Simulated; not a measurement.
# TaIn3N4, PBE: a self-consistent calculation at fixed positions

Program: an electronic-structure code (development build), plane waves with its own PAW datasets. The cell is a crystal's, with a point defect. It was generated, and needn't be a real material.

## Input

Lengths are in Å, energies in eV and positions fractional. Keys for the starting density, mixing and convergence are left out.

```yaml
crystal:
  lattice:
    - [-2.200772, 4.491843, 2.224398]
    - [2.224528, -2.267395, 4.515499]
    - [2.231294, 2.263778, -0.005192]
  atoms:
    - { symbol: Ta, position: [0.218282, 0.414973, 0.842862] }
    - { symbol: In, position: [0.260533, 0.884652, 0.387466] }
    - { symbol: In, position: [0.765124, 0.11169, 0.603341] }
    - { symbol: In, position: [0.766679, 0.622381, 0.127079] }
    - { symbol: "N", position: [0.048163, 0.993784, 0.020094] }
    - { symbol: "N", position: [0.994193, 0.491671, 0.520623] }
    - { symbol: "N", position: [0.505316, 0.754863, 0.739912] }
    - { symbol: "N", position: [0.510023, 0.228923, 0.27382] }
kpoints:
  mp_grid: { grid: [4, 4, 6], shift: [0.0, 0.5, 0.0] }
magnetization:
  spin_polarized: false
scf:
  occupations: { method: fermi_dirac, width: 0.0127 }
  lower_state_search: "off"
hamiltonian:
  pseudopotentials: { kind: paw }
  xc: pbe
basis:
  ecutwfc: 420
```

## Result

- Free energy: -28256.8271 eV per cell, -3532.1034 eV per atom (its zero depends on the PAW datasets)
- Energy extrapolated to zero smearing: -28256.8264 eV per cell
- Valence electrons: 72
- k-points at the start of the run: 48
- Spin: not polarised

Electrons near each atom are the smooth valence density's integral over a sphere (radii in Å: Ta 1.40, In 1.40, N 1.02). The spheres may overlap, only waves up to 11 Å⁻¹ are summed, and the values aren't ionic charges.

| Atom | Electrons |
|---|---|
| Ta 1 | 11.65 |
| In 2 | 12.12 |
| In 3 | 11.86 |
| In 4 | 11.86 |
| N 5 | 5.01 |
| N 6 | 5.17 |
| N 7 | 4.99 |
| N 8 | 4.91 |

Long-wave Fourier components of the smooth valence density, as its integral over the cell times exp(-iG·r), in electrons:

| h k l | d, Å | Re | Im |
|---|---|---|---|
| 0 1 0 | 5.439 | 0.40 | 2.33 |
| 1 0 0 | 5.142 | 3.12 | -0.19 |
| 1 -1 0 | 4.104 | -4.42 | 0.69 |
| 1 1 0 | 3.453 | -0.96 | -1.83 |
| 1 0 1 | 3.045 | 3.09 | 1.54 |
| 0 0 1 | 3.028 | -3.56 | -0.21 |
| 1 -1 1 | 2.727 | -4.41 | -3.29 |
| 0 2 0 | 2.719 | 5.13 | -1.81 |
| 0 1 1 | 2.694 | -2.77 | 0.45 |
| 0 1 -1 | 2.600 | -12.8 | 4.10 |
| 1 -2 0 | 2.595 | -11.8 | -3.57 |
| 1 1 1 | 2.592 | -13.0 | -1.18 |
| 2 0 0 | 2.571 | -12.8 | -0.74 |
| 2 -1 0 | 2.496 | 0.85 | 2.50 |

This state isn't known to be the ground state.
